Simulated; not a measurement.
# LuBi2O4Br, r2SCAN: a self-consistent calculation at fixed positions

Program: an electronic-structure code (development build), plane waves with its own PAW datasets. The cell is a slab in vacuum. It was generated, and needn't be a real material.

## Input

Lengths are in Å, energies in eV and positions fractional. Keys for the starting density, mixing and convergence are left out.

```yaml
crystal:
  lattice:
    - [3.94875, 0.0, 0.0]
    - [-0.06115, -3.894422, 0.0]
    - [0.0, 0.0, 19.118994]
  atoms:
    - { symbol: Lu, position: [0.97299, 0.929519, 0.298504] }
    - { symbol: Bi, position: [0.513365, 0.424744, 0.171397] }
    - { symbol: Bi, position: [0.423617, 0.448393, 0.430984] }
    - { symbol: O, position: [0.972736, 0.485677, 0.224928] }
    - { symbol: O, position: [0.505806, 0.964241, 0.226481] }
    - { symbol: O, position: [0.936821, 0.483006, 0.370016] }
    - { symbol: O, position: [0.471934, 0.885541, 0.362796] }
    - { symbol: Br, position: [0.017622, 0.011855, 0.058201] }
kpoints:
  mp_grid: { grid: [5, 5, 1], shift: [0.5, 0.5, 0.0] }
magnetization:
  spin_polarized: false
scf:
  occupations: { method: fermi_dirac }
  lower_state_search: "off"
hamiltonian:
  pseudopotentials: { kind: paw }
  xc: r2scan
basis:
  ecutwfc: 500
```

## Result

- Free energy: -44636.8528 eV per cell, -5579.6066 eV per atom (its zero depends on the PAW datasets)
- Energy extrapolated to zero smearing: -44636.7949 eV per cell
- Valence electrons: 86
- k-points at the start of the run: 13
- Spin: not polarised

Electrons near each atom are the smooth valence density's integral over a sphere (radii in Å: Lu 1.40, Bi 1.40, O 0.95, Br 1.40). The spheres may overlap, only waves up to 11 Å⁻¹ are summed, and the values aren't ionic charges.

| Atom | Electrons |
|---|---|
| Lu 1 | 22.90 |
| Bi 2 | 12.77 |
| Bi 3 | 12.70 |
| O 4 | 5.75 |
| O 5 | 5.75 |
| O 6 | 5.67 |
| O 7 | 5.68 |
| Br 8 | 5.96 |

Long-wave Fourier components of the smooth valence density, as its integral over the cell times exp(-iG·r), in electrons:

| h k l | d, Å | Re | Im |
|---|---|---|---|
| 0 0 1 | 19.119 | -13.3 | -65.8 |
| 0 0 2 | 9.559 | -25.8 | 16.5 |
| 0 0 3 | 6.373 | 8.91 | 1.16 |
| 0 0 4 | 4.780 | -0.11 | 0.54 |
| 1 0 0 | 3.948 | 4.51 | 1.24 |
| 0 1 0 | 3.894 | 2.45 | 4.01 |
| 1 0 1 | 3.867 | 5.08 | -4.73 |
| 1 0 -1 | 3.867 | -2.13 | 9.63 |
| 0 0 5 | 3.824 | 3.17 | -3.88 |
| 0 1 1 | 3.816 | 9.22 | -9.65 |
| 0 1 -1 | 3.816 | -1.79 | 2.15 |
| 1 0 2 | 3.649 | -11.3 | 2.09 |
| 1 0 -2 | 3.649 | -13.3 | -16.4 |
| 0 1 2 | 3.607 | -21.2 | -1.28 |

This state isn't known to be the ground state.
